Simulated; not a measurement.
# PtRb2Cl6, a composed functional: a self-consistent calculation at fixed positions

Program: an electronic-structure code (development build), plane waves with its own PAW datasets. The cell is a known structure type with other elements put in, then strained and with its atoms displaced. It was generated, and needn't be a real material.

## Input

Lengths are in Å, energies in eV and positions fractional. Keys for the starting density, mixing and convergence are left out.

```yaml
crystal:
  lattice:
    - [-0.008519, 4.922804, 4.932766]
    - [4.931154, 0.000914, 4.923333]
    - [4.937973, 4.92019, -0.005905]
  atoms:
    - { symbol: Pt, position: [0.021921, 0.971001, 0.991742] }
    - { symbol: Rb, position: [0.239224, 0.296612, 0.23707] }
    - { symbol: Rb, position: [0.744197, 0.6989, 0.830349] }
    - { symbol: Cl, position: [0.753448, 0.232397, 0.240882] }
    - { symbol: Cl, position: [0.285381, 0.763124, 0.22254] }
    - { symbol: Cl, position: [0.267808, 0.707528, 0.783067] }
    - { symbol: Cl, position: [0.806749, 0.24438, 0.736576] }
    - { symbol: Cl, position: [0.311865, 0.212677, 0.718707] }
    - { symbol: Cl, position: [0.809496, 0.756659, 0.207801] }
kpoints:
  mp_grid: { grid: [3, 3, 3], shift: [0.5, 0.5, 0.0] }
magnetization:
  spin_polarized: false
scf:
  occupations: { method: fermi_dirac }
  lower_state_search: "off"
hamiltonian:
  pseudopotentials: { kind: paw }
  xc: { exchange: r2scan, correlation: pbe }
basis:
  ecutwfc: 500
```

## Result

- Free energy: -25603.8902 eV per cell, -2844.8767 eV per atom (its zero depends on the PAW datasets)
- Energy extrapolated to zero smearing: -25603.8901 eV per cell
- Valence electrons: 78
- k-points at the start of the run: 14
- Spin: not polarised

Electrons near each atom are the smooth valence density's integral over a sphere (radii in Å: Pt 1.40, Rb 1.40, Cl 1.28). The spheres may overlap, only waves up to 11 Å⁻¹ are summed, and the values aren't ionic charges.

| Atom | Electrons |
|---|---|
| Pt 1 | 17.05 |
| Rb 2 | 7.48 |
| Rb 3 | 7.49 |
| Cl 4 | 6.19 |
| Cl 5 | 6.22 |
| Cl 6 | 6.25 |
| Cl 7 | 6.25 |
| Cl 8 | 6.18 |
| Cl 9 | 6.48 |

Long-wave Fourier components of the smooth valence density, as its integral over the cell times exp(-iG·r), in electrons:

| h k l | d, Å | Re | Im |
|---|---|---|---|
| 1 0 0 | 5.701 | 15.4 | -2.33 |
| 0 0 1 | 5.697 | 21.6 | 0.04 |
| 1 1 1 | 5.688 | 18.0 | 1.19 |
| 0 1 0 | 5.686 | 12.2 | 2.57 |
| 0 1 1 | 4.939 | 11.7 | 9.32 |
| 1 1 0 | 4.931 | 12.9 | 0.88 |
| 1 0 1 | 4.921 | 12.9 | -0.68 |
| 1 0 -1 | 3.495 | 13.3 | 1.69 |
| 1 -1 0 | 3.487 | 11.9 | -2.89 |
| 1 1 2 | 3.485 | 12.4 | 0.64 |
| 2 1 1 | 3.485 | 15.0 | 5.85 |
| 1 2 1 | 3.484 | 12.6 | -1.94 |
| 0 1 -1 | 3.482 | 11.1 | 7.92 |
| 1 -1 -1 | 2.980 | 9.55 | -3.70 |

This state isn't known to be the ground state.
